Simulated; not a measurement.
# Ni2O2Ga2, HSE06: a self-consistent calculation at fixed positions

Program: an electronic-structure code (development build), plane waves with its own PAW datasets. The cell is a known structure type with other elements put in, at an estimated volume. It was generated, and needn't be a real material.

## Input

Lengths are in Å, energies in eV and positions fractional. Keys for the starting density, mixing and convergence are left out.

```yaml
crystal:
  lattice:
    - [3.42679354, 0.0, 0.0]
    - [0.0, 3.01557768, 0.0]
    - [0.0, 0.0, 6.99065771]
  atoms:
    - { symbol: Ni, position: [0.0, 0.5, 0.097], spin: 2.0 }
    - { symbol: Ni, position: [0.5, 0.0, 0.903], spin: 2.0 }
    - { symbol: O, position: [0.0, 0.0, 0.917] }
    - { symbol: O, position: [0.5, 0.5, 0.083] }
    - { symbol: Ga, position: [0.0, 0.0, 0.305] }
    - { symbol: Ga, position: [0.5, 0.5, 0.695] }
kpoints:
  mp_grid: { grid: [5, 6, 3], shift: [0, 0, 0] }
magnetization:
  spin_polarized: true
scf:
  occupations: { method: gaussian, width: 0.216 }
hamiltonian:
  pseudopotentials: { kind: paw }
  xc: hse06
basis:
  ecutwfc: 420
```

## Result

- Free energy: -20370.5555 eV per cell, -3395.0926 eV per atom (its zero depends on the PAW datasets)
- Energy extrapolated to zero smearing: -20370.5460 eV per cell
- Valence electrons: 74
- k-points at the start of the run: 24
- Spin: collinear
- Total spin moment of the cell: about 1.1 μB

Electrons near each atom are the smooth valence density's integral over a sphere (radii in Å: Ni 1.38, O 0.95, Ga 1.40). The spheres may overlap, only waves up to 11 Å⁻¹ are summed, and the values aren't ionic charges. The spin moments are the program's own, from other spheres that don't overlap.

| Atom | Electrons | Spin moment, μB |
|---|---|---|
| Ni 1 | 19.85 | 0.43 |
| Ni 2 | 19.85 | 0.43 |
| O 3 | 5.97 | 0.03 |
| O 4 | 5.97 | 0.03 |
| Ga 5 | 12.23 | 0.02 |
| Ga 6 | 12.23 | 0.02 |

Long-wave Fourier components of the smooth valence density, as its integral over the cell times exp(-iG·r), in electrons:

| h k l | d, Å | Re | Im |
|---|---|---|---|
| 0 0 1 | 6.991 | 29.6 | 0.00 |
| 0 0 2 | 3.495 | -0.37 | 0.00 |
| 1 0 1 | 3.077 | 0.00 | -28.7 |
| 1 0 -1 | 3.077 | 0.00 | 28.7 |
| 0 1 1 | 2.769 | 0.00 | 3.12 |
| 0 1 -1 | 2.769 | 0.00 | -3.12 |
| 1 0 2 | 2.447 | 0.00 | -6.13 |
| 1 0 -2 | 2.447 | 0.00 | 6.13 |
| 0 0 3 | 2.330 | 7.02 | 0.00 |
| 0 1 2 | 2.283 | 0.00 | 37.5 |
| 0 1 -2 | 2.283 | 0.00 | -37.5 |
| 1 1 0 | 2.264 | -0.82 | 0.00 |
| 1 -1 0 | 2.264 | -0.82 | 0.00 |
| 1 1 1 | 2.154 | -17.4 | 0.00 |

This state isn't known to be the ground state.
